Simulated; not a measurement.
# Fe4O4Cl4, PBE +U: a self-consistent calculation at fixed positions

Program: an electronic-structure code (development build), plane waves with its own PAW datasets. The cell matches entry 9009191 of the Crystallography Open Database, at 1.026 times its volume per atom.

## Input

Lengths are in Å, energies in eV and positions fractional. Keys for the starting density, mixing and convergence are left out.

```yaml
crystal:
  lattice:
    - [3.78196856, 0.0, 0.0]
    - [0.0, 6.65626467, 0.0]
    - [0.0, 0.0, 7.71521587]
  atoms:
    - { symbol: Fe, position: [0.0, 0.25, 0.097] }
    - { symbol: Fe, position: [0.0, 0.75, 0.097] }
    - { symbol: Fe, position: [0.5, 0.0, 0.903] }
    - { symbol: Fe, position: [0.5, 0.5, 0.903] }
    - { symbol: O, position: [0.0, 0.0, 0.917] }
    - { symbol: O, position: [0.0, 0.5, 0.917] }
    - { symbol: O, position: [0.5, 0.25, 0.083] }
    - { symbol: O, position: [0.5, 0.75, 0.083] }
    - { symbol: Cl, position: [0.0, 0.0, 0.305] }
    - { symbol: Cl, position: [0.0, 0.5, 0.305] }
    - { symbol: Cl, position: [0.5, 0.25, 0.695] }
    - { symbol: Cl, position: [0.5, 0.75, 0.695] }
kpoints:
  mp_grid: { grid: [5, 3, 3], shift: [0.5, 0.0, 0.0] }
magnetization:
  spin_polarized: true
scf:
  occupations: { method: fermi_dirac }
hamiltonian:
  pseudopotentials: { kind: paw }
  xc: pbe
  hubbard:
    projectors: all-electron-ortho-atomic
    sites: [{ species: Fe, l: d, u_eff: 5.33 }]
basis:
  ecutwfc: 420
```

## Result

- Free energy: -24501.3491 eV per cell, -2041.7791 eV per atom (its zero depends on the PAW datasets)
- Energy extrapolated to zero smearing: -24501.3487 eV per cell
- Valence electrons: 116
- k-points at the start of the run: 23 (the crystal's symmetry wasn't imposed)
- Spin: collinear
- Total spin moment of the cell: about 0.0 μB

Electrons near each atom are the smooth valence density's integral over a sphere (radii in Å: Fe 1.40, O 0.95, Cl 1.28). The spheres may overlap, only waves up to 11 Å⁻¹ are summed, and the values aren't ionic charges. The spin moments are the program's own, from other spheres that don't overlap.

| Atom | Electrons | Spin moment, μB |
|---|---|---|
| Fe 1 | 15.84 | 3.79 |
| Fe 2 | 15.84 | -3.79 |
| Fe 3 | 15.84 | 3.79 |
| Fe 4 | 15.84 | -3.79 |
| O 5 | 5.77 | 0.20 |
| O 6 | 5.77 | -0.20 |
| O 7 | 5.77 | 0.20 |
| O 8 | 5.77 | -0.20 |
| Cl 9 | 6.29 | -0.01 |
| Cl 10 | 6.29 | 0.01 |
| Cl 11 | 6.29 | -0.01 |
| Cl 12 | 6.29 | 0.01 |

Long-wave Fourier components of the smooth valence density, as its integral over the cell times exp(-iG·r), in electrons:

| h k l | d, Å | Re | Im |
|---|---|---|---|
| 0 0 1 | 7.715 | 60.1 | 0.00 |
| 0 0 2 | 3.858 | 13.0 | 0.00 |
| 1 0 1 | 3.396 | 0.00 | -32.8 |
| 1 0 -1 | 3.396 | 0.00 | 32.8 |
| 0 2 1 | 3.056 | 0.00 | 21.1 |
| 0 2 -1 | 3.056 | 0.00 | -21.1 |
| 1 0 2 | 2.701 | 0.00 | -17.7 |
| 1 0 -2 | 2.701 | 0.00 | 17.7 |
| 0 0 3 | 2.572 | -1.05 | 0.00 |
| 0 2 2 | 2.520 | 0.00 | 57.8 |
| 0 2 -2 | 2.520 | 0.00 | -57.8 |
| 1 2 0 | 2.498 | -13.8 | 0.00 |
| 1 -2 0 | 2.498 | -13.8 | 0.00 |
| 1 2 1 | 2.377 | -21.5 | 0.00 |

This state isn't known to be the ground state.
